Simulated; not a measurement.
# SrSc, a composed functional: a self-consistent calculation at fixed positions

Program: an electronic-structure code (development build), plane waves with its own PAW datasets. The cell is a known structure type with other elements put in, at an estimated volume. It was generated, and needn't be a real material.

## Input

Lengths are in Å, energies in eV and positions fractional. Keys for the starting density, mixing and convergence are left out.

```yaml
crystal:
  lattice:
    - [0.0, 2.979123, 2.979123]
    - [2.979123, 0.0, 2.979123]
    - [2.979123, 2.979123, 0.0]
  atoms:
    - { symbol: Sr, position: [0.0, 0.0, 0.0] }
    - { symbol: Sc, position: [0.5, 0.5, 0.5] }
kpoints:
  mp_grid: { grid: [3, 3, 3], shift: [0, 0, 0] }
magnetization:
  spin_polarized: false
scf:
  occupations: { method: fermi_dirac, width: 0.013 }
hamiltonian:
  pseudopotentials: { kind: paw }
  xc: { preset: r2scan0, exx: 0.284 }
basis:
  ecutwfc: 500
```

## Result

The hybrid ran on the mesh above. Its free energy and density were then corrected to a 5×5×5 mesh, by adding the change that an r2SCAN run showed between the two meshes.

- Free energy: -5691.5678 eV per cell, -2845.7839 eV per atom (its zero depends on the PAW datasets)
- Valence electrons: 21
- k-points at the start of the run: 4
- Spin: not polarised

Electrons near each atom are the smooth valence density's integral over a sphere (radii in Å: Sr 1.40, Sc 1.40). The spheres may overlap, only waves up to 11 Å⁻¹ are summed, and the values aren't ionic charges.

| Atom | Electrons |
|---|---|
| Sr 1 | 8.28 |
| Sc 2 | 9.45 |

Long-wave Fourier components of the smooth valence density, as its integral over the cell times exp(-iG·r), in electrons:

| h k l | d, Å | Re | Im |
|---|---|---|---|
| 0 0 1 | 3.440 | -1.55 | 0.00 |
| 0 1 0 | 3.440 | -1.55 | 0.00 |
| 1 0 0 | 3.440 | -1.55 | 0.00 |
| 1 1 1 | 3.440 | -1.55 | 0.00 |
| 0 1 1 | 2.979 | 10.5 | 0.00 |
| 1 0 1 | 2.979 | 10.5 | 0.00 |
| 1 1 0 | 2.979 | 10.5 | 0.00 |
| 0 1 -1 | 2.107 | 7.07 | 0.00 |
| 1 0 -1 | 2.107 | 7.07 | 0.00 |
| 1 1 2 | 2.107 | 7.07 | 0.00 |
| 1 2 1 | 2.107 | 7.07 | 0.00 |
| 1 -1 0 | 2.107 | 7.07 | 0.00 |
| 2 1 1 | 2.107 | 7.07 | 0.00 |
| 0 1 2 | 1.796 | -1.76 | 0.00 |

This state isn't known to be the ground state.
